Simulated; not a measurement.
# VPbO3, a composed functional: a self-consistent calculation at fixed positions

Program: an electronic-structure code (development build), plane waves with its own PAW datasets. The cell matches entry 4000425 of the Crystallography Open Database, at 1.030 times its volume per atom.

## Input

Lengths are in Å, energies in eV and positions fractional. Keys for the starting density, mixing and convergence are left out.

```yaml
crystal:
  lattice:
    - [3.83708984, 0.0, 0.0]
    - [0.0, 3.83708984, 0.0]
    - [0.0, 0.0, 4.71582234]
  atoms:
    - { symbol: V, position: [0.0, 0.0, 0.0] }
    - { symbol: Pb, position: [0.5, 0.5, 0.5708] }
    - { symbol: O, position: [0.5, 0.0, 0.8806] }
    - { symbol: O, position: [0.0, 0.5, 0.8806] }
    - { symbol: O, position: [0.0, 0.0, 0.358] }
kpoints:
  mp_grid: { grid: [5, 5, 4], shift: [0.0, 0.0, 0.5] }
magnetization:
  spin_polarized: false
scf:
  occupations: { method: methfessel_paxton, width: 0.0129 }
  lower_state_search: "off"
hamiltonian:
  pseudopotentials: { kind: paw }
  xc: { exchange: r2scan, correlation: pbe }
basis:
  ecutwfc: 500
```

## Result

- Free energy: -16544.0040 eV per cell, -3308.8008 eV per atom (its zero depends on the PAW datasets)
- Energy extrapolated to zero smearing: -16544.0040 eV per cell
- Valence electrons: 45
- k-points at the start of the run: 12
- Spin: not polarised

Electrons near each atom are the smooth valence density's integral over a sphere (radii in Å: V 1.40, Pb 1.40, O 0.95). The spheres may overlap, only waves up to 11 Å⁻¹ are summed, and the values aren't ionic charges.

| Atom | Electrons |
|---|---|
| V 1 | 13.22 |
| Pb 2 | 11.86 |
| O 3 | 5.73 |
| O 4 | 5.73 |
| O 5 | 5.71 |

Long-wave Fourier components of the smooth valence density, as its integral over the cell times exp(-iG·r), in electrons:

| h k l | d, Å | Re | Im |
|---|---|---|---|
| 0 0 1 | 4.716 | 5.57 | 7.57 |
| 0 1 0 | 3.837 | 5.28 | 0.00 |
| 1 0 0 | 3.837 | 5.28 | 0.00 |
| 0 1 1 | 2.976 | 12.1 | -6.67 |
| 0 1 -1 | 2.976 | 12.1 | 6.67 |
| 1 0 1 | 2.976 | 12.1 | -6.67 |
| 1 0 -1 | 2.976 | 12.1 | 6.67 |
| 1 1 0 | 2.713 | 10.0 | 0.00 |
| 1 -1 0 | 2.713 | 10.0 | 0.00 |
| 0 0 2 | 2.358 | 10.1 | 6.74 |
| 1 1 1 | 2.352 | -6.08 | -5.61 |
| 1 1 -1 | 2.352 | -6.08 | 5.61 |
| 1 -1 1 | 2.352 | -6.08 | -5.61 |
| 1 -1 -1 | 2.352 | -6.08 | 5.61 |

This state isn't known to be the ground state.
